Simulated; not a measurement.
# Dy4S8Rb2Cu2, a composed functional: a self-consistent calculation at fixed positions

Program: an electronic-structure code (development build), plane waves with its own PAW datasets. The cell is a known structure type with other elements put in, at an estimated volume. It was generated, and needn't be a real material.

## Input

Lengths are in Å, energies in eV and positions fractional. Keys for the starting density, mixing and convergence are left out.

```yaml
crystal:
  lattice:
    - [3.999889, 0.0, 0.0]
    - [1.999945, -6.830085, 0.0]
    - [0.0, 0.0, -13.861925]
  atoms:
    - { symbol: Dy, position: [0.36583, 0.26834, 0.93691] }
    - { symbol: Dy, position: [0.63417, 0.73166, 0.43691] }
    - { symbol: Dy, position: [0.63417, 0.73166, 0.06309] }
    - { symbol: Dy, position: [0.36583, 0.26834, 0.56309] }
    - { symbol: S, position: [0.0, 0.0, 0.0] }
    - { symbol: S, position: [0.0, 0.0, 0.5] }
    - { symbol: Rb, position: [0.11032, 0.77936, 0.75] }
    - { symbol: Rb, position: [0.88968, 0.22064, 0.25] }
    - { symbol: S, position: [0.43042, 0.13916, 0.75] }
    - { symbol: S, position: [0.56958, 0.86084, 0.25] }
    - { symbol: S, position: [0.26343, 0.47314, 0.39051] }
    - { symbol: S, position: [0.73657, 0.52686, 0.89051] }
    - { symbol: S, position: [0.73657, 0.52686, 0.60949] }
    - { symbol: S, position: [0.26343, 0.47314, 0.10949] }
    - { symbol: Cu, position: [0.8366, 0.3268, 0.75] }
    - { symbol: Cu, position: [0.1634, 0.6732, 0.25] }
kpoints:
  mp_grid: { grid: [5, 3, 2], shift: [0.5, 0.5, 0.0] }
magnetization:
  spin_polarized: false
scf:
  occupations: { method: gaussian, width: 0.018 }
  lower_state_search: standard
hamiltonian:
  pseudopotentials: { kind: paw }
  xc: { exchange: r2scan, correlation: pbe }
basis:
  ecutwfc: 500
```

## Result

- Free energy: -69540.7796 eV per cell, -4346.2987 eV per atom (its zero depends on the PAW datasets)
- Energy extrapolated to zero smearing: -69540.7637 eV per cell
- Valence electrons: 184
- k-points at the start of the run: 16
- Spin: not polarised

Electrons near each atom are the smooth valence density's integral over a sphere (radii in Å: Dy 1.40, S 1.32, Rb 1.40, Cu 1.40). The spheres may overlap, only waves up to 11 Å⁻¹ are summed, and the values aren't ionic charges.

| Atom | Electrons |
|---|---|
| Dy 1 | 17.71 |
| Dy 2 | 17.71 |
| Dy 3 | 17.71 |
| Dy 4 | 17.71 |
| S 5 | 5.38 |
| S 6 | 5.38 |
| Rb 7 | 7.50 |
| Rb 8 | 7.50 |
| S 9 | 5.47 |
| S 10 | 5.47 |
| S 11 | 5.47 |
| S 12 | 5.47 |
| S 13 | 5.47 |
| S 14 | 5.47 |
| Cu 15 | 18.59 |
| Cu 16 | 18.59 |

Long-wave Fourier components of the smooth valence density, as its integral over the cell times exp(-iG·r), in electrons:

| h k l | d, Å | Re | Im |
|---|---|---|---|
| 0 0 2 | 6.931 | 3.25 | 0.00 |
| 0 1 0 | 6.830 | -25.5 | 0.00 |
| 0 1 1 | 6.127 | 49.2 | 0.00 |
| 0 1 -1 | 6.127 | -49.2 | 0.00 |
| 0 1 2 | 4.865 | 7.90 | 0.00 |
| 0 1 -2 | 4.865 | 7.90 | 0.00 |
| 1 1 0 | 3.839 | -14.2 | 0.00 |
| 1 0 0 | 3.839 | -14.2 | 0.00 |
| 0 1 3 | 3.827 | 28.0 | 0.00 |
| 0 1 -3 | 3.827 | -28.0 | 0.00 |
| 1 0 1 | 3.700 | -9.85 | 0.00 |
| 1 0 -1 | 3.700 | 9.85 | 0.00 |
| 1 1 1 | 3.700 | 9.85 | 0.00 |
| 1 1 -1 | 3.700 | -9.85 | 0.00 |

This state isn't known to be the ground state.
